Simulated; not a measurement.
# Al2HgS4, a composed functional: a self-consistent calculation at fixed positions

Program: an electronic-structure code (development build), plane waves with its own PAW datasets. The cell is strained, with displaced atoms. It was generated, and needn't be a real material.

## Input

Lengths are in Å, energies in eV and positions fractional. Keys for the starting density, mixing and convergence are left out.

```yaml
crystal:
  lattice:
    - [0.025846, 5.399802, -0.01868]
    - [5.524561, 0.025846, -0.063044]
    - [2.834134, 2.730285, -5.07898]
  atoms:
    - { symbol: Al, position: [0.523344, 0.486791, 0.987526] }
    - { symbol: Hg, position: [0.039138, 0.018108, 0.980107] }
    - { symbol: Al, position: [0.710158, 0.274612, 0.512396] }
    - { symbol: S, position: [0.437072, 0.444827, 0.711451] }
    - { symbol: S, position: [0.585087, 0.151136, 0.237378] }
    - { symbol: S, position: [0.877708, 0.817047, 0.742316] }
    - { symbol: S, position: [0.147536, 0.625604, 0.243169] }
kpoints:
  mp_grid: { grid: [4, 4, 4], shift: [0.5, 0.5, 0.0] }
magnetization:
  spin_polarized: false
scf:
  occupations: { method: fermi_dirac }
  lower_state_search: "off"
hamiltonian:
  pseudopotentials: { kind: paw }
  xc: { exchange: { slater: 0.44, rpw86: 0.56 }, correlation: pbesol }
basis:
  ecutwfc: 420
```

## Result

- Free energy: -18331.1004 eV per cell, -2618.7286 eV per atom (its zero depends on the PAW datasets)
- Energy extrapolated to zero smearing: -18331.1004 eV per cell
- Valence electrons: 50
- k-points at the start of the run: 32
- Spin: not polarised

Electrons near each atom are the smooth valence density's integral over a sphere (radii in Å: Al 1.40, Hg 1.40, S 1.32). The spheres may overlap, only waves up to 11 Å⁻¹ are summed, and the values aren't ionic charges.

| Atom | Electrons |
|---|---|
| Al 1 | 3.22 |
| Hg 2 | 18.67 |
| Al 3 | 2.29 |
| S 4 | 5.61 |
| S 5 | 5.50 |
| S 6 | 5.38 |
| S 7 | 5.42 |

Long-wave Fourier components of the smooth valence density, as its integral over the cell times exp(-iG·r), in electrons:

| h k l | d, Å | Re | Im |
|---|---|---|---|
| 0 0 1 | 5.037 | 15.8 | 2.16 |
| 0 1 1 | 4.891 | 13.1 | -0.34 |
| 0 1 0 | 4.797 | 11.6 | -1.25 |
| 1 0 1 | 4.772 | 12.8 | -2.52 |
| 1 0 0 | 4.746 | 11.9 | -2.25 |
| 1 1 1 | 3.879 | 15.2 | -2.61 |
| 1 -1 0 | 3.843 | 14.8 | -4.81 |
| 1 1 2 | 3.105 | 14.6 | -12.1 |
| 1 -1 -1 | 3.072 | 11.9 | -13.8 |
| 1 1 0 | 3.043 | 14.0 | 5.31 |
| 1 -1 1 | 3.039 | 12.6 | 10.3 |
| 0 1 2 | 2.899 | 12.4 | 1.03 |
| 1 0 2 | 2.860 | 12.3 | 1.31 |
| 1 0 -1 | 2.843 | 12.6 | -4.40 |

This state isn't known to be the ground state.
